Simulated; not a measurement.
# Ba2CaTeO6, PBE: a self-consistent calculation at fixed positions

Program: an electronic-structure code (development build), plane waves with its own PAW datasets. The cell is strained, with displaced atoms. It was generated, and needn't be a real material.

## Input

Lengths are in Å, energies in eV and positions fractional. Keys for the starting density, mixing and convergence are left out.

```yaml
crystal:
  lattice:
    - [0.002087, 4.196662, 4.187492]
    - [4.188941, 0.000513, 4.189066]
    - [4.18868, 4.197975, 0.000775]
  atoms:
    - { symbol: Ba, position: [0.26873, 0.267473, 0.216304] }
    - { symbol: Ba, position: [0.720014, 0.74653, 0.781834] }
    - { symbol: Ca, position: [0.98963, 0.003397, 0.008443] }
    - { symbol: Te, position: [0.531636, 0.511648, 0.479016] }
    - { symbol: O, position: [0.716321, 0.285573, 0.291347] }
    - { symbol: O, position: [0.258366, 0.756328, 0.24389] }
    - { symbol: O, position: [0.253958, 0.732922, 0.756121] }
    - { symbol: O, position: [0.775863, 0.201645, 0.723875] }
    - { symbol: O, position: [0.249352, 0.294153, 0.740295] }
    - { symbol: O, position: [0.730409, 0.748685, 0.236149] }
kpoints:
  mp_grid: { grid: [4, 4, 4], shift: [0.5, 0.0, 0.5] }
magnetization:
  spin_polarized: false
scf:
  occupations: { method: fermi_dirac }
  lower_state_search: "off"
hamiltonian:
  pseudopotentials: { kind: paw }
  xc: pbe
basis:
  ecutwfc: 420
```

## Result

- Free energy: -24106.8389 eV per cell, -2410.6839 eV per atom (its zero depends on the PAW datasets)
- Energy extrapolated to zero smearing: -24106.8388 eV per cell
- Valence electrons: 82
- k-points at the start of the run: 32
- Spin: not polarised

Electrons near each atom are the smooth valence density's integral over a sphere (radii in Å: Ba 1.40, Ca 1.40, Te 1.40, O 0.95). The spheres may overlap, only waves up to 11 Å⁻¹ are summed, and the values aren't ionic charges.

| Atom | Electrons |
|---|---|
| Ba 1 | 7.38 |
| Ba 2 | 7.39 |
| Ca 3 | 9.00 |
| Te 4 | 15.24 |
| O 5 | 5.88 |
| O 6 | 5.66 |
| O 7 | 5.64 |
| O 8 | 5.67 |
| O 9 | 5.64 |
| O 10 | 5.81 |

Long-wave Fourier components of the smooth valence density, as its integral over the cell times exp(-iG·r), in electrons:

| h k l | d, Å | Re | Im |
|---|---|---|---|
| 1 1 1 | 4.840 | -10.4 | 1.47 |
| 0 1 0 | 4.840 | -6.92 | 1.30 |
| 0 0 1 | 4.839 | -3.71 | -1.76 |
| 1 0 0 | 4.837 | -7.66 | 2.44 |
| 1 0 1 | 4.197 | 17.9 | -0.21 |
| 1 1 0 | 4.188 | 18.2 | -1.30 |
| 0 1 1 | 4.188 | 18.2 | 4.41 |
| 1 1 2 | 2.965 | 13.1 | 0.56 |
| 0 1 -1 | 2.965 | 12.1 | 0.42 |
| 2 1 1 | 2.964 | 12.2 | -3.44 |
| 1 -1 0 | 2.964 | 12.9 | 2.43 |
| 1 2 1 | 2.962 | 12.6 | 2.35 |
| 1 0 -1 | 2.960 | 11.6 | -5.94 |
| 1 0 2 | 2.530 | -3.77 | -0.50 |

This state isn't known to be the ground state.
